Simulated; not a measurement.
# Ge2Zr2F12, r2SCAN: a self-consistent calculation at fixed positions

Program: an electronic-structure code (development build), plane waves with its own PAW datasets. The cell is a known structure type with other elements put in, at an estimated volume. It was generated, and needn't be a real material.

## Input

Lengths are in Å, energies in eV and positions fractional. Keys for the starting density, mixing and convergence are left out.

```yaml
crystal:
  lattice:
    - [6.434297, 0.0, 0.0]
    - [0.0, 5.109271, 0.0]
    - [-2.793775, 0.0, 6.205132]
  atoms:
    - { symbol: Ge, position: [0.75, 0.031, 0.25] }
    - { symbol: Ge, position: [0.25, 0.969, 0.75] }
    - { symbol: Zr, position: [0.75, 0.48265, 0.75] }
    - { symbol: Zr, position: [0.25, 0.51735, 0.25] }
    - { symbol: F, position: [0.6795, 0.205, 0.9173] }
    - { symbol: F, position: [0.8205, 0.205, 0.5827] }
    - { symbol: F, position: [0.3205, 0.795, 0.0827] }
    - { symbol: F, position: [0.1795, 0.795, 0.4173] }
    - { symbol: F, position: [0.9184, 0.6849, 0.0332] }
    - { symbol: F, position: [0.5816, 0.6849, 0.4668] }
    - { symbol: F, position: [0.0816, 0.3151, 0.9668] }
    - { symbol: F, position: [0.4184, 0.3151, 0.5332] }
    - { symbol: F, position: [0.5101, 0.6842, 0.8082] }
    - { symbol: F, position: [0.9899, 0.6842, 0.6918] }
    - { symbol: F, position: [0.4899, 0.3158, 0.1918] }
    - { symbol: F, position: [0.0101, 0.3158, 0.3082] }
kpoints:
  mp_grid: { grid: [3, 4, 3], shift: [0.0, 0.0, 0.5] }
magnetization:
  spin_polarized: false
scf:
  occupations: { method: methfessel_paxton, width: 0.0127 }
  lower_state_search: "off"
hamiltonian:
  pseudopotentials: { kind: paw }
  xc: r2scan
basis:
  ecutwfc: 500
```

## Result

- Free energy: -26730.3850 eV per cell, -1670.6491 eV per atom (its zero depends on the PAW datasets)
- Energy extrapolated to zero smearing: -26730.3850 eV per cell
- Valence electrons: 136
- k-points at the start of the run: 15
- Spin: not polarised

Electrons near each atom are the smooth valence density's integral over a sphere (radii in Å: Ge 1.40, Zr 1.40, F 0.96). The spheres may overlap, only waves up to 11 Å⁻¹ are summed, and the values aren't ionic charges.

| Atom | Electrons |
|---|---|
| Ge 1 | 12.29 |
| Ge 2 | 12.29 |
| Zr 3 | 10.52 |
| Zr 4 | 10.52 |
| F 5 | 6.78 |
| F 6 | 6.78 |
| F 7 | 6.78 |
| F 8 | 6.78 |
| F 9 | 6.80 |
| F 10 | 6.80 |
| F 11 | 6.80 |
| F 12 | 6.80 |
| F 13 | 6.78 |
| F 14 | 6.78 |
| F 15 | 6.78 |
| F 16 | 6.78 |

Long-wave Fourier components of the smooth valence density, as its integral over the cell times exp(-iG·r), in electrons:

| h k l | d, Å | Re | Im |
|---|---|---|---|
| 1 0 -1 | 5.550 | 8.26 | 0.00 |
| 0 1 0 | 5.109 | -8.00 | 0.00 |
| 0 1 1 | 3.944 | -6.96 | 0.00 |
| 0 1 -1 | 3.944 | 6.96 | 0.00 |
| 1 1 0 | 3.853 | 14.3 | 0.00 |
| 1 -1 0 | 3.853 | -14.3 | 0.00 |
| 1 1 -1 | 3.759 | -38.5 | 0.00 |
| 1 -1 -1 | 3.759 | -38.5 | 0.00 |
| 1 0 1 | 3.590 | 0.31 | 0.00 |
| 0 0 2 | 3.103 | -16.0 | 0.00 |
| 1 1 1 | 2.938 | 20.1 | 0.00 |
| 1 -1 1 | 2.938 | 20.1 | 0.00 |
| 2 0 0 | 2.933 | -10.9 | 0.00 |
| 1 1 -2 | 2.816 | -15.3 | 0.00 |

This state isn't known to be the ground state.
